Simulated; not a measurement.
# Te6ZrSb2, PBE: a self-consistent calculation at fixed positions

Program: an electronic-structure code (development build), plane waves with its own PAW datasets. The cell is a known structure type with other elements put in, then strained and with its atoms displaced. It was generated, and needn't be a real material.

## Input

Lengths are in Å, energies in eV and positions fractional. Keys for the starting density, mixing and convergence are left out.

```yaml
crystal:
  lattice:
    - [-0.000505, 5.218168, -0.001421]
    - [8.791181, -2.609935, 0.000819]
    - [1.639894, 0.001611, -6.497908]
  atoms:
    - { symbol: Te, position: [0.452219, 0.809756, 0.846974] }
    - { symbol: Te, position: [0.576565, 0.189993, 0.119543] }
    - { symbol: Te, position: [0.675461, 0.356696, 0.607924] }
    - { symbol: Te, position: [0.346247, 0.604553, 0.412002] }
    - { symbol: Zr, position: [0.518171, 0.986893, 0.486399] }
    - { symbol: Te, position: [0.932378, 0.86196, 0.369534] }
    - { symbol: Te, position: [0.102922, 0.125331, 0.640067] }
    - { symbol: Sb, position: [0.789064, 0.590215, 0.250792] }
    - { symbol: Sb, position: [0.183574, 0.394636, 0.758975] }
kpoints:
  mp_grid: { grid: [4, 2, 3], shift: [0.0, 0.0, 0.5] }
magnetization:
  spin_polarized: false
scf:
  occupations: { method: fermi_dirac }
  lower_state_search: "off"
hamiltonian:
  pseudopotentials: { kind: paw }
  xc: pbe
basis:
  ecutwfc: 420
```

## Result

- Free energy: -59030.4430 eV per cell, -6558.9381 eV per atom (its zero depends on the PAW datasets)
- Energy extrapolated to zero smearing: -59030.3307 eV per cell
- Valence electrons: 138
- k-points at the start of the run: 14
- Spin: not polarised

Electrons near each atom are the smooth valence density's integral over a sphere (radii in Å: Te 1.40, Zr 1.40, Sb 1.40). The spheres may overlap, only waves up to 11 Å⁻¹ are summed, and the values aren't ionic charges.

| Atom | Electrons |
|---|---|
| Te 1 | 14.16 |
| Te 2 | 14.11 |
| Te 3 | 14.18 |
| Te 4 | 14.29 |
| Zr 5 | 10.08 |
| Te 6 | 14.16 |
| Te 7 | 14.13 |
| Sb 8 | 13.17 |
| Sb 9 | 13.18 |

Long-wave Fourier components of the smooth valence density, as its integral over the cell times exp(-iG·r), in electrons:

| h k l | d, Å | Re | Im |
|---|---|---|---|
| 0 1 0 | 8.524 | -1.68 | -1.93 |
| 0 0 1 | 6.498 | -32.1 | 3.02 |
| 0 1 1 | 5.912 | 21.6 | -1.11 |
| 1 -1 0 | 4.990 | -1.59 | 1.12 |
| 1 0 0 | 4.989 | -16.0 | 2.26 |
| 0 1 -1 | 4.648 | -19.2 | -4.51 |
| 0 2 0 | 4.262 | -3.79 | 1.96 |
| 1 0 1 | 4.103 | 15.0 | 1.61 |
| 1 -1 -1 | 4.101 | 12.5 | 1.07 |
| 0 2 1 | 4.047 | -45.5 | -7.23 |
| 1 -2 0 | 3.844 | 13.6 | -6.36 |
| 1 1 0 | 3.843 | 2.29 | -1.24 |
| 1 -1 1 | 3.828 | -37.4 | -2.13 |
| 1 0 -1 | 3.826 | -32.8 | 1.81 |

This state isn't known to be the ground state.
